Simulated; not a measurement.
# N8, a composed functional: a self-consistent calculation at fixed positions

Program: an electronic-structure code (development build), plane waves with its own PAW datasets. The cell is strained, with displaced atoms. It was generated, and needn't be a real material.

## Input

Lengths are in Å, energies in eV and positions fractional. Keys for the starting density, mixing and convergence are left out.

```yaml
crystal:
  lattice:
    - [5.76643138, 0.01864336, 0.0915997]
    - [0.01864336, 5.66295555, -0.05099489]
    - [0.0915997, -0.05099489, 5.58995061]
  atoms:
    - { symbol: "N", position: [0.0702944, 0.05467349, 0.06573966] }
    - { symbol: "N", position: [0.4296404, 0.94980821, 0.56397858] }
    - { symbol: "N", position: [0.55149309, 0.44613634, 0.96206334] }
    - { symbol: "N", position: [0.9471615, 0.53903366, 0.4234598] }
    - { symbol: "N", position: [0.9449202, 0.96917469, 0.96209963] }
    - { symbol: "N", position: [0.54353222, 0.0581932, 0.43438041] }
    - { symbol: "N", position: [0.44576636, 0.54460883, 0.03420232] }
    - { symbol: "N", position: [0.04226338, 0.45262258, 0.56211661] }
kpoints:
  mp_grid: { grid: [3, 3, 3], shift: [0.5, 0.0, 0.0] }
magnetization:
  spin_polarized: false
scf:
  occupations: { method: fermi_dirac }
  lower_state_search: "off"
hamiltonian:
  pseudopotentials: { kind: paw }
  xc:
    exchange: { pbe: { weight: 1.0, kappa: 0.457, mu: 0.137 } }
    correlation: pbe
basis:
  ecutwfc: 420
```

## Result

- Free energy: -3014.3265 eV per cell, -376.7908 eV per atom (its zero depends on the PAW datasets)
- Energy extrapolated to zero smearing: -3014.3265 eV per cell
- Valence electrons: 40
- k-points at the start of the run: 14
- Spin: not polarised

Electrons near each atom are the smooth valence density's integral over a sphere (radii in Å: N 1.02). The spheres may overlap, only waves up to 11 Å⁻¹ are summed, and the values aren't ionic charges.

| Atom | Electrons |
|---|---|
| N 1 | 5.69 |
| N 2 | 5.33 |
| N 3 | 6.35 |
| N 4 | 5.57 |
| N 5 | 5.69 |
| N 6 | 5.33 |
| N 7 | 6.35 |
| N 8 | 5.57 |

Long-wave Fourier components of the smooth valence density, as its integral over the cell times exp(-iG·r), in electrons:

| h k l | d, Å | Re | Im |
|---|---|---|---|
| 1 0 0 | 5.764 | -0.02 | -0.87 |
| 0 1 0 | 5.662 | -0.14 | -1.31 |
| 0 0 1 | 5.587 | 0.96 | -1.02 |
| 1 0 1 | 4.078 | -0.08 | -0.69 |
| 1 1 0 | 4.053 | 0.27 | -1.25 |
| 1 -1 0 | 4.025 | -0.32 | -0.81 |
| 0 1 -1 | 4.014 | 0.15 | 0.02 |
| 1 0 -1 | 3.948 | -1.01 | 0.85 |
| 0 1 1 | 3.941 | -0.44 | -0.59 |
| 1 -1 1 | 3.322 | 22.7 | 0.48 |
| 1 1 1 | 3.296 | 23.3 | 0.66 |
| 1 1 -1 | 3.266 | 22.6 | 0.19 |
| 1 -1 -1 | 3.212 | 23.9 | 1.02 |
| 2 0 0 | 2.882 | 18.9 | 0.79 |

This state isn't known to be the ground state.
